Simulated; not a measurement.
# BaNiHo2O5, a composed functional +U: a self-consistent calculation at fixed positions

Program: an electronic-structure code (development build), plane waves with its own PAW datasets. The cell is a known structure type with other elements put in, at an estimated volume. It was generated, and needn't be a real material.

## Input

Lengths are in Å, energies in eV and positions fractional. Keys for the starting density, mixing and convergence are left out.

```yaml
crystal:
  lattice:
    - [0.0, 5.674955, 0.0]
    - [3.703348, 0.0, 0.0]
    - [1.851674, 2.837477, -5.571613]
  symmetry: { detect: false, time_reversal: true }
  atoms:
    - { symbol: Ba, position: [0.0, 0.0, 0.0] }
    - { symbol: Ni, position: [0.5, 0.5, 0.0] }
    - { symbol: Ho, position: [0.7025, 0.2025, 0.595] }
    - { symbol: Ho, position: [0.2975, 0.7975, 0.405] }
    - { symbol: O, position: [0.111, 0.3512, 0.2976] }
    - { symbol: O, position: [0.5914, 0.3512, 0.2976] }
    - { symbol: O, position: [0.889, 0.6488, 0.7024] }
    - { symbol: O, position: [0.4086, 0.6488, 0.7024] }
    - { symbol: O, position: [0.5, 0.0, 0.0] }
kpoints:
  mp_grid: { grid: [4, 5, 3], shift: [0.0, 0.5, 0.0] }
magnetization:
  spin_polarized: false
scf:
  occupations: { method: fermi_dirac }
hamiltonian:
  pseudopotentials: { kind: paw }
  xc: { exchange: { pbe: 0.9, slater: 0.1 }, correlation: lyp }
  hubbard:
    projectors: all-electron-ortho-atomic
    sites:
      - { species: Ho, l: f, u_eff: 2.81 }
      - { species: Ni, l: d, u_eff: 2.83 }
basis:
  ecutwfc: 420
```

## Result

- Free energy: -37143.8149 eV per cell, -4127.0905 eV per atom (its zero depends on the PAW datasets)
- Energy extrapolated to zero smearing: -37143.6868 eV per cell
- Valence electrons: 100
- k-points at the start of the run: 31
- Spin: not polarised

Electrons near each atom are the smooth valence density's integral over a sphere (radii in Å: Ba 1.40, Ni 1.38, Ho 1.40, O 0.95). The spheres may overlap, only waves up to 11 Å⁻¹ are summed, and the values aren't ionic charges.

| Atom | Electrons |
|---|---|
| Ba 1 | 7.39 |
| Ni 2 | 18.27 |
| Ho 3 | 19.14 |
| Ho 4 | 19.14 |
| O 5 | 5.69 |
| O 6 | 5.69 |
| O 7 | 5.69 |
| O 8 | 5.69 |
| O 9 | 5.82 |

Eigenvalues of the Hubbard occupation matrices (for one spin):

- Ni 2 3d: 0.57 0.73 0.98 0.98 0.99
- Ho 3 4f: 0.04 0.14 0.99 1.00 1.00 1.00 1.00
- Ho 4 4f: 0.04 0.13 0.99 1.00 1.00 1.00 1.00

Long-wave Fourier components of the smooth valence density, as its integral over the cell times exp(-iG·r), in electrons:

| h k l | d, Å | Re | Im |
|---|---|---|---|
| 0 0 1 | 5.572 | -7.38 | 0.00 |
| 1 0 0 | 5.057 | -26.1 | 0.00 |
| 1 0 1 | 5.057 | -26.1 | 0.00 |
| 0 1 0 | 3.514 | -8.11 | 0.00 |
| 0 1 1 | 3.514 | -8.10 | -0.01 |
| 1 0 -1 | 3.108 | 8.08 | -0.02 |
| 1 0 2 | 3.108 | 8.08 | 0.01 |
| 1 1 1 | 3.101 | -13.9 | 0.01 |
| 1 -1 0 | 3.101 | -13.9 | 0.00 |
| 2 0 1 | 2.837 | 29.2 | -0.01 |
| 0 0 2 | 2.786 | 15.5 | -0.02 |
| 1 1 0 | 2.710 | 32.0 | -0.01 |
| 1 -1 -1 | 2.710 | 32.0 | -0.01 |
| 1 1 2 | 2.710 | 32.0 | 0.00 |

This state isn't known to be the ground state.
